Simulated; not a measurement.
# As2Mg2Na2, revPBE: a self-consistent calculation at fixed positions

Program: an electronic-structure code (development build), plane waves with its own PAW datasets. The cell is strained, with displaced atoms. It was generated, and needn't be a real material.

## Input

Lengths are in Å, energies in eV and positions fractional. Keys for the starting density, mixing and convergence are left out.

```yaml
crystal:
  lattice:
    - [4.514933, 0.045955, -0.025644]
    - [0.045955, 4.186114, 0.088346]
    - [-0.041395, 0.14261, 6.917667]
  atoms:
    - { symbol: As, position: [0.258821, 0.249691, 0.211093] }
    - { symbol: As, position: [0.73511, 0.733279, 0.801259] }
    - { symbol: Mg, position: [0.751166, 0.283337, 0.995294] }
    - { symbol: Mg, position: [0.237377, 0.752922, 0.000897] }
    - { symbol: Na, position: [0.237519, 0.264127, 0.628726] }
    - { symbol: Na, position: [0.760452, 0.75966, 0.354491] }
kpoints:
  mp_grid: { grid: [4, 4, 3], shift: [0.0, 0.5, 0.0] }
magnetization:
  spin_polarized: false
scf:
  occupations: { method: cold, width: 0.1225 }
  lower_state_search: "off"
hamiltonian:
  pseudopotentials: { kind: paw }
  xc: revpbe
basis:
  ecutwfc: 420
```

## Result

- Free energy: -16552.1080 eV per cell, -2758.6847 eV per atom (its zero depends on the PAW datasets)
- Energy extrapolated to zero smearing: -16552.1080 eV per cell
- Valence electrons: 68
- k-points at the start of the run: 24
- Spin: not polarised

Electrons near each atom are the smooth valence density's integral over a sphere (radii in Å: As 1.40, Mg 1.40, Na 1.40). The spheres may overlap, only waves up to 11 Å⁻¹ are summed, and the values aren't ionic charges.

| Atom | Electrons |
|---|---|
| As 1 | 14.22 |
| As 2 | 14.28 |
| Mg 3 | 9.27 |
| Mg 4 | 9.17 |
| Na 5 | 8.23 |
| Na 6 | 8.24 |

Long-wave Fourier components of the smooth valence density, as the integral over the cell of the density times exp(-iG·r), in electrons:

| h k l | d, Å | Re | Im |
|---|---|---|---|
| 0 0 1 | 6.913 | 15.3 | -0.66 |
| 1 0 0 | 4.514 | -0.06 | 0.01 |
| 0 1 0 | 4.183 | -3.00 | 0.13 |
| 1 0 -1 | 3.801 | 11.2 | 1.83 |
| 1 0 1 | 3.758 | -12.1 | 1.08 |
| 0 1 1 | 3.647 | -12.5 | -0.45 |
| 0 1 -1 | 3.514 | 8.80 | 3.54 |
| 0 0 2 | 3.456 | -5.72 | 1.59 |
| 1 1 0 | 3.102 | -19.7 | -1.69 |
| 1 -1 0 | 3.036 | 19.6 | -1.76 |
| 1 1 1 | 2.854 | 19.7 | -1.17 |
| 1 -1 -1 | 2.820 | -15.4 | -2.11 |
| 1 1 -1 | 2.806 | 13.7 | -3.03 |
| 1 0 -2 | 2.761 | 24.9 | -0.14 |

This state isn't known to be the ground state.
